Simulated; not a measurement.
# CsZn4P3, PBE: a self-consistent calculation at fixed positions

Program: an electronic-structure code (development build), plane waves with its own PAW datasets. The cell is a known structure type with other elements put in, then strained and with its atoms displaced. It was generated, and needn't be a real material.

## Input

Lengths are in Å, energies in eV and positions fractional. Keys for the starting density, mixing and convergence are left out.

```yaml
crystal:
  lattice:
    - [4.064769, 0.041197, -0.018537]
    - [0.041197, 4.037009, -0.003028]
    - [-0.046891, -0.007659, 10.177422]
  atoms:
    - { symbol: Cs, position: [0.995312, 0.998102, 0.504306] }
    - { symbol: Zn, position: [0.99771, 0.553133, 0.143758] }
    - { symbol: Zn, position: [0.515894, 0.975377, 0.15911] }
    - { symbol: Zn, position: [0.993854, 0.476149, 0.843708] }
    - { symbol: Zn, position: [0.486065, 0.039419, 0.840948] }
    - { symbol: P, position: [0.509238, 0.510982, 0.271624] }
    - { symbol: P, position: [0.513332, 0.540067, 0.712137] }
    - { symbol: P, position: [0.996611, 0.009771, 0.993488] }
kpoints:
  mp_grid: { grid: [5, 5, 2], shift: [0.0, 0.5, 0.5] }
magnetization:
  spin_polarized: false
scf:
  occupations: { method: fermi_dirac }
  lower_state_search: "off"
hamiltonian:
  pseudopotentials: { kind: paw }
  xc: pbe
basis:
  ecutwfc: 420
```

## Result

- Free energy: -21216.0865 eV per cell, -2652.0108 eV per atom (its zero depends on the PAW datasets)
- Energy extrapolated to zero smearing: -21216.0835 eV per cell
- Valence electrons: 72
- k-points at the start of the run: 25
- Spin: not polarised

Electrons near each atom are the smooth valence density's integral over a sphere (radii in Å: Cs 1.40, Zn 1.40, P 1.39). The spheres may overlap, only waves up to 11 Å⁻¹ are summed, and the values aren't ionic charges.

| Atom | Electrons |
|---|---|
| Cs 1 | 6.68 |
| Zn 2 | 11.45 |
| Zn 3 | 11.50 |
| Zn 4 | 11.41 |
| Zn 5 | 11.41 |
| P 6 | 4.67 |
| P 7 | 4.58 |
| P 8 | 4.68 |

Long-wave Fourier components of the smooth valence density, as its integral over the cell times exp(-iG·r), in electrons:

| h k l | d, Å | Re | Im |
|---|---|---|---|
| 0 0 1 | 10.177 | 20.9 | 0.86 |
| 0 0 2 | 5.088 | -12.3 | -1.21 |
| 1 0 0 | 4.064 | 1.74 | 1.27 |
| 0 1 0 | 4.036 | 1.96 | 1.68 |
| 1 0 -1 | 3.786 | -0.94 | -0.50 |
| 1 0 1 | 3.762 | 1.50 | 0.90 |
| 0 1 -1 | 3.754 | -7.62 | 0.80 |
| 0 1 1 | 3.750 | 4.91 | -0.28 |
| 0 0 3 | 3.392 | -33.6 | -1.05 |
| 1 0 -2 | 3.190 | 9.71 | -0.27 |
| 0 1 -2 | 3.164 | -0.11 | -0.79 |
| 1 0 2 | 3.162 | 12.2 | -0.41 |
| 0 1 2 | 3.160 | 14.4 | -0.26 |
| 1 1 0 | 2.893 | -24.6 | 1.15 |

This state isn't known to be the ground state.
